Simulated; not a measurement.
# Zn2SrSb2, PBE: a self-consistent calculation at fixed positions

Program: an electronic-structure code (development build), plane waves with its own PAW datasets. The cell is strained, with displaced atoms. It was generated, and needn't be a real material.

## Input

Lengths are in Å, energies in eV and positions fractional. Keys for the starting density, mixing and convergence are left out.

```yaml
crystal:
  lattice:
    - [2.310063, 3.884576, -0.032089]
    - [-2.33852, 3.901006, -0.040271]
    - [0.01403, -0.071634, 7.68004]
  atoms:
    - { symbol: Zn, position: [0.326832, 0.332546, 0.631196] }
    - { symbol: Zn, position: [0.679219, 0.649963, 0.373997] }
    - { symbol: Sr, position: [0.971997, 0.020686, 0.99868] }
    - { symbol: Sb, position: [0.315636, 0.337148, 0.261836] }
    - { symbol: Sb, position: [0.653663, 0.68394, 0.73916] }
kpoints:
  mp_grid: { grid: [5, 5, 3], shift: [0.5, 0.0, 0.0] }
magnetization:
  spin_polarized: false
scf:
  occupations: { method: fermi_dirac, width: 0.0311 }
  lower_state_search: "off"
hamiltonian:
  pseudopotentials: { kind: paw }
  xc: pbe
basis:
  ecutwfc: 420
```

## Result

- Free energy: -23153.6121 eV per cell, -4630.7224 eV per atom (its zero depends on the PAW datasets)
- Energy extrapolated to zero smearing: -23153.6120 eV per cell
- Valence electrons: 64
- k-points at the start of the run: 38
- Spin: not polarised

Electrons near each atom are the smooth valence density's integral over a sphere (radii in Å: Zn 1.40, Sr 1.40, Sb 1.40). The spheres may overlap, only waves up to 11 Å⁻¹ are summed, and the values aren't ionic charges.

| Atom | Electrons |
|---|---|
| Zn 1 | 11.08 |
| Zn 2 | 11.09 |
| Sr 3 | 8.04 |
| Sb 4 | 13.22 |
| Sb 5 | 13.23 |

Long-wave Fourier components of the smooth valence density, as its integral over the cell times exp(-iG·r), in electrons:

| h k l | d, Å | Re | Im |
|---|---|---|---|
| 0 0 1 | 7.679 | -8.89 | 0.32 |
| 0 1 0 | 4.004 | -14.5 | -0.69 |
| 1 0 0 | 3.979 | -13.2 | 0.20 |
| 1 1 0 | 3.892 | -15.5 | -0.43 |
| 0 0 2 | 3.840 | -16.1 | 0.26 |
| 0 1 -1 | 3.568 | 19.8 | -2.24 |
| 1 0 -1 | 3.542 | 17.4 | 2.75 |
| 0 1 1 | 3.532 | 6.14 | 1.21 |
| 1 0 1 | 3.523 | 5.94 | -1.18 |
| 1 1 -1 | 3.498 | 7.11 | 0.60 |
| 1 1 1 | 3.446 | 17.7 | 0.66 |
| 0 1 -2 | 2.789 | 23.6 | 0.28 |
| 1 0 -2 | 2.772 | 24.8 | 1.46 |
| 1 1 -2 | 2.759 | 1.69 | -0.40 |

This state isn't known to be the ground state.
